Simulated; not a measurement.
# C2NH7, CAM-B3LYP: a self-consistent calculation at fixed positions

Program: an electronic-structure code (development build), plane waves with its own PAW datasets. The system is an isolated atom, molecule or cluster in a periodic box.

## Input

Lengths are in Å, energies in eV and positions fractional. Keys for the starting density, mixing and convergence are left out.

```yaml
crystal:
  lattice:
    - [11.166442, 0.0, 0.0]
    - [0.0, 12.278074, 0.0]
    - [0.0, 0.0, 11.863555]
  atoms:
    - { symbol: C, position: [0.508160065, 0.60140765, 0.543274689] }
    - { symbol: C, position: [0.482988214, 0.474693918, 0.544373456] }
    - { symbol: "N", position: [0.479701898, 0.445580666, 0.416913378] }
    - { symbol: H, position: [0.467961788, 0.638270291, 0.474175986] }
    - { symbol: H, position: [0.6022597, 0.618181542, 0.541457561] }
    - { symbol: H, position: [0.489876827, 0.624295465, 0.625631274] }
    - { symbol: H, position: [0.3977403, 0.457412376, 0.581760854] }
    - { symbol: H, position: [0.552025943, 0.443832786, 0.584821086] }
    - { symbol: H, position: [0.460289646, 0.361729709, 0.416685919] }
    - { symbol: H, position: [0.417738134, 0.493217774, 0.374368726] }
kpoints:
  mp_grid: { grid: [1, 1, 1], shift: [0, 0, 0] }
magnetization:
  spin_polarized: false
scf:
  occupations: { method: fermi_dirac }
hamiltonian:
  pseudopotentials: { kind: paw }
  xc: cam_b3lyp
basis:
  ecutwfc: 420
```

## Result

- Free energy: -1000.8793 eV per cell, -100.0879 eV per atom (its zero depends on the PAW datasets)
- Valence electrons: 20
- k-points at the start of the run: 1
- Spin: not polarised

Electrons near each atom are the smooth valence density's integral over a sphere (radii in Å: C 1.06, N 1.02, H 0.66). The spheres may overlap, only waves up to 11 Å⁻¹ are summed, and the values aren't ionic charges.

| Atom | Electrons |
|---|---|
| C 1 | 4.71 |
| C 2 | 4.65 |
| N 3 | 5.31 |
| H 4 | 0.94 |
| H 5 | 0.91 |
| H 6 | 0.95 |
| H 7 | 0.92 |
| H 8 | 1.03 |
| H 9 | 0.91 |
| H 10 | 0.93 |

Long-wave Fourier components of the smooth valence density, as its integral over the cell times exp(-iG·r), in electrons:

| h k l | d, Å | Re | Im |
|---|---|---|---|
| 0 1 0 | 12.278 | -17.1 | 0.77 |
| 0 0 1 | 11.864 | -17.4 | 0.18 |
| 1 0 0 | 11.166 | -18.6 | -1.37 |
| 0 1 1 | 8.532 | 13.0 | -0.85 |
| 0 1 -1 | 8.532 | 16.7 | -0.89 |
| 1 1 0 | 8.261 | 15.1 | 0.62 |
| 1 -1 0 | 8.261 | 16.7 | 2.03 |
| 1 0 1 | 8.131 | 15.7 | 0.97 |
| 1 0 -1 | 8.131 | 16.9 | 1.21 |
| 1 1 1 | 6.779 | -10.9 | -0.28 |
| 1 1 -1 | 6.779 | -15.4 | -0.24 |
| 1 -1 1 | 6.779 | -15.9 | -1.95 |
| 1 -1 -1 | 6.779 | -13.2 | -1.76 |
| 0 2 0 | 6.139 | 10.1 | -0.01 |

This state isn't known to be the ground state.
